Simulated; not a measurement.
# Pr2Ti4In2, a composed functional: a self-consistent calculation at fixed positions

Program: an electronic-structure code (development build), plane waves with its own PAW datasets. The cell is disordered. It was generated, and needn't be a real material.

## Input

Lengths are in Å, energies in eV and positions fractional. Keys for the starting density, mixing and convergence are left out.

```yaml
crystal:
  lattice:
    - [6.013595, 0.455918, -0.029653]
    - [0.54383, 4.707031, 0.060398]
    - [1.201266, -0.068283, 6.235832]
  atoms:
    - { symbol: Pr, position: [0.834442, 0.764056, 0.060889] }
    - { symbol: Pr, position: [0.174655, 0.853569, 0.562283] }
    - { symbol: Ti, position: [0.594517, 0.984325, 0.698864] }
    - { symbol: Ti, position: [0.602728, 0.461315, 0.424662] }
    - { symbol: Ti, position: [0.900476, 0.406854, 0.687247] }
    - { symbol: Ti, position: [0.385968, 0.501433, 0.896429] }
    - { symbol: In, position: [0.417803, 0.139913, 0.21592] }
    - { symbol: In, position: [0.002867, 0.212701, 0.220382] }
kpoints:
  mp_grid: { grid: [3, 4, 3], shift: [0.5, 0.0, 0.5] }
magnetization:
  spin_polarized: false
scf:
  occupations: { method: fermi_dirac }
  lower_state_search: "off"
hamiltonian:
  pseudopotentials: { kind: paw }
  xc: { exchange: { b88: 0.84, slater: 0.16 }, correlation: pbesol }
basis:
  ecutwfc: 420
```

## Result

- Free energy: -35019.3772 eV per cell, -4377.4222 eV per atom (its zero depends on the PAW datasets)
- Energy extrapolated to zero smearing: -35018.9047 eV per cell
- Valence electrons: 100
- k-points at the start of the run: 19
- Spin: not polarised

Electrons near each atom are the smooth valence density's integral over a sphere (radii in Å: Pr 1.40, Ti 1.40, In 1.40). The spheres may overlap, only waves up to 11 Å⁻¹ are summed, and the values aren't ionic charges.

| Atom | Electrons |
|---|---|
| Pr 1 | 10.72 |
| Pr 2 | 10.73 |
| Ti 3 | 10.85 |
| Ti 4 | 11.07 |
| Ti 5 | 10.92 |
| Ti 6 | 10.79 |
| In 7 | 11.94 |
| In 8 | 11.95 |

Long-wave Fourier components of the smooth valence density, as its integral over the cell times exp(-iG·r), in electrons:

| h k l | d, Å | Re | Im |
|---|---|---|---|
| 0 0 1 | 6.243 | -3.87 | -0.68 |
| 1 0 0 | 5.823 | -5.05 | 5.42 |
| 1 0 1 | 4.707 | -1.97 | -3.31 |
| 0 1 0 | 4.653 | -2.27 | -8.29 |
| 1 1 0 | 4.023 | -1.39 | -4.53 |
| 1 0 -1 | 3.918 | 4.00 | 1.24 |
| 0 1 -1 | 3.751 | 11.1 | 7.90 |
| 0 1 1 | 3.710 | -13.5 | -4.45 |
| 1 1 1 | 3.575 | -16.2 | 14.5 |
| 1 -1 0 | 3.341 | 0.67 | -5.00 |
| 1 1 -1 | 3.217 | -5.63 | 10.5 |
| 0 0 2 | 3.122 | -11.0 | -10.9 |
| 1 -1 1 | 3.094 | 3.25 | -4.48 |
| 1 0 2 | 2.987 | 3.36 | -15.7 |

This state isn't known to be the ground state.
